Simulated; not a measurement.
# Sr5Te2N6, a composed functional: a self-consistent calculation at fixed positions

Program: an electronic-structure code (development build), plane waves with its own PAW datasets. The cell is a crystal's, with a point defect. It was generated, and needn't be a real material.

## Input

Lengths are in Å, energies in eV and positions fractional. Keys for the starting density, mixing and convergence are left out.

```yaml
crystal:
  lattice:
    - [7.934101, 0.0447, 0.136313]
    - [-3.928339, 6.840203, -0.190018]
    - [0.097238, -0.100377, 5.584633]
  atoms:
    - { symbol: Sr, position: [0.327403, 0.250122, 0.26718] }
    - { symbol: Sr, position: [0.074793, 0.35829, 0.759552] }
    - { symbol: Sr, position: [0.695048, 0.085556, 0.246291] }
    - { symbol: Sr, position: [0.620516, 0.700481, 0.766482] }
    - { symbol: Sr, position: [0.258433, 0.924239, 0.776078] }
    - { symbol: Te, position: [0.357792, 0.655272, 0.248846] }
    - { symbol: Te, position: [0.64016, 0.336232, 0.753059] }
    - { symbol: "N", position: [0.078773, 0.382218, 0.267101] }
    - { symbol: "N", position: [0.713396, 0.080104, 0.746809] }
    - { symbol: "N", position: [0.608717, 0.697816, 0.249543] }
    - { symbol: "N", position: [0.906842, 0.583993, 0.743794] }
    - { symbol: "N", position: [0.301056, 0.922948, 0.235858] }
    - { symbol: "N", position: [0.412272, 0.335004, 0.762262] }
kpoints:
  mp_grid: { grid: [3, 3, 3], shift: [0.0, 0.5, 0.5] }
magnetization:
  spin_polarized: false
scf:
  occupations: { method: gaussian, width: 0.0111 }
  lower_state_search: "off"
hamiltonian:
  pseudopotentials: { kind: paw }
  xc: { exchange: slater, correlation: pbe }
total_charge: -2
basis:
  ecutwfc: 420
```

## Result

- Free energy: -32730.5526 eV per cell, -2517.7348 eV per atom (its zero depends on the PAW datasets)
- Energy extrapolated to zero smearing: -32730.5520 eV per cell
- Valence electrons: 114
- k-points at the start of the run: 14
- Spin: not polarised

Electrons near each atom are the smooth valence density's integral over a sphere (radii in Å: Sr 1.40, Te 1.40, N 1.02). The spheres may overlap, only waves up to 11 Å⁻¹ are summed, and the values aren't ionic charges.

| Atom | Electrons |
|---|---|
| Sr 1 | 8.17 |
| Sr 2 | 8.13 |
| Sr 3 | 8.11 |
| Sr 4 | 8.17 |
| Sr 5 | 8.07 |
| Te 6 | 14.56 |
| Te 7 | 14.77 |
| N 8 | 4.56 |
| N 9 | 4.53 |
| N 10 | 4.81 |
| N 11 | 4.59 |
| N 12 | 4.54 |
| N 13 | 4.94 |

Long-wave Fourier components of the smooth valence density, as its integral over the cell times exp(-iG·r), in electrons:

| h k l | d, Å | Re | Im |
|---|---|---|---|
| 1 0 0 | 6.902 | -25.8 | -4.91 |
| 0 1 0 | 6.859 | -11.8 | -8.09 |
| 1 -1 0 | 6.829 | -8.81 | 7.34 |
| 0 0 1 | 5.579 | 2.20 | 7.34 |
| 1 -1 1 | 4.426 | 25.2 | -0.87 |
| 0 1 -1 | 4.407 | -12.0 | 8.42 |
| 1 0 1 | 4.365 | -22.0 | 5.23 |
| 1 0 -1 | 4.313 | 19.8 | -6.02 |
| 0 1 1 | 4.254 | 13.9 | -5.25 |
| 1 -1 -1 | 4.223 | -25.7 | -0.44 |
| 1 1 0 | 3.982 | 4.44 | -4.93 |
| 2 -1 0 | 3.965 | -6.52 | 1.90 |
| 1 -2 0 | 3.941 | 1.61 | -8.16 |
| 2 0 0 | 3.451 | -13.6 | -7.41 |

This state isn't known to be the ground state.
